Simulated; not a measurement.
# EuPdCaMg2Sb2, r2SCAN: a self-consistent calculation at fixed positions

Program: an electronic-structure code (development build), plane waves with its own PAW datasets. The cell is a stack of two films. It was generated, and needn't be a real material.

## Input

Lengths are in Å, energies in eV and positions fractional. Keys for the starting density, mixing and convergence are left out.

```yaml
crystal:
  lattice:
    - [4.128704, 0.003698, -0.018155]
    - [-2.067554, -3.570924, 0.006032]
    - [-0.05414, 0.010489, 12.37796]
  atoms:
    - { symbol: Eu, position: [0.549474, 0.529676, 0.15348] }
    - { symbol: Pd, position: [0.884994, 0.189306, 0.059636] }
    - { symbol: Ca, position: [0.398909, 0.439468, 0.600728] }
    - { symbol: Mg, position: [0.701164, 0.077954, 0.34331] }
    - { symbol: Mg, position: [0.037824, 0.725758, 0.871355] }
    - { symbol: Sb, position: [0.744627, 0.105995, 0.778528] }
    - { symbol: Sb, position: [0.073696, 0.750655, 0.418837] }
kpoints:
  mp_grid: { grid: [5, 5, 2], shift: [0.5, 0.5, 0.5] }
magnetization:
  spin_polarized: true
scf:
  occupations: { method: fermi_dirac }
hamiltonian:
  pseudopotentials: { kind: paw }
  xc: r2scan
basis:
  ecutwfc: 500
```

## Result

- Free energy: -34440.7348 eV per cell, -4920.1050 eV per atom (its zero depends on the PAW datasets)
- Energy extrapolated to zero smearing: -34440.6712 eV per cell
- Valence electrons: 95
- k-points at the start of the run: 25
- Spin: collinear
- Total spin moment of the cell: about 7.1 μB

Electrons near each atom are the smooth valence density's integral over a sphere (radii in Å: Eu 1.40, Pd 1.40, Ca 1.40, Mg 1.40, Sb 1.40). The spheres may overlap, only waves up to 11 Å⁻¹ are summed, and the values aren't ionic charges. The spin moments are the program's own, from other spheres that don't overlap.

| Atom | Electrons | Spin moment, μB |
|---|---|---|
| Eu 1 | 14.99 | 6.67 |
| Pd 2 | 17.41 | -0.03 |
| Ca 3 | 8.36 | 0.00 |
| Mg 4 | 9.27 | 0.01 |
| Mg 5 | 9.04 | 0.01 |
| Sb 6 | 13.37 | 0.00 |
| Sb 7 | 13.45 | -0.01 |

Long-wave Fourier components of the smooth valence density, as its integral over the cell times exp(-iG·r), in electrons:

| h k l | d, Å | Re | Im |
|---|---|---|---|
| 0 0 1 | 12.378 | 9.19 | -8.04 |
| 0 0 2 | 6.189 | -0.05 | 0.45 |
| 0 0 3 | 4.126 | -7.93 | -26.6 |
| 1 -1 0 | 3.577 | -6.71 | 9.64 |
| 1 0 0 | 3.571 | 8.17 | 19.5 |
| 0 1 0 | 3.569 | 1.72 | -4.75 |
| 1 -1 -1 | 3.442 | 1.00 | 16.2 |
| 1 0 -1 | 3.439 | 2.28 | 8.89 |
| 0 1 -1 | 3.431 | -1.28 | -15.8 |
| 1 -1 1 | 3.430 | 0.99 | 5.34 |
| 0 1 1 | 3.428 | 1.14 | -5.99 |
| 1 0 1 | 3.423 | 8.90 | 17.6 |
| 1 -1 -2 | 3.106 | -13.8 | 21.5 |
| 1 0 -2 | 3.104 | 12.9 | -28.6 |

This state isn't known to be the ground state.
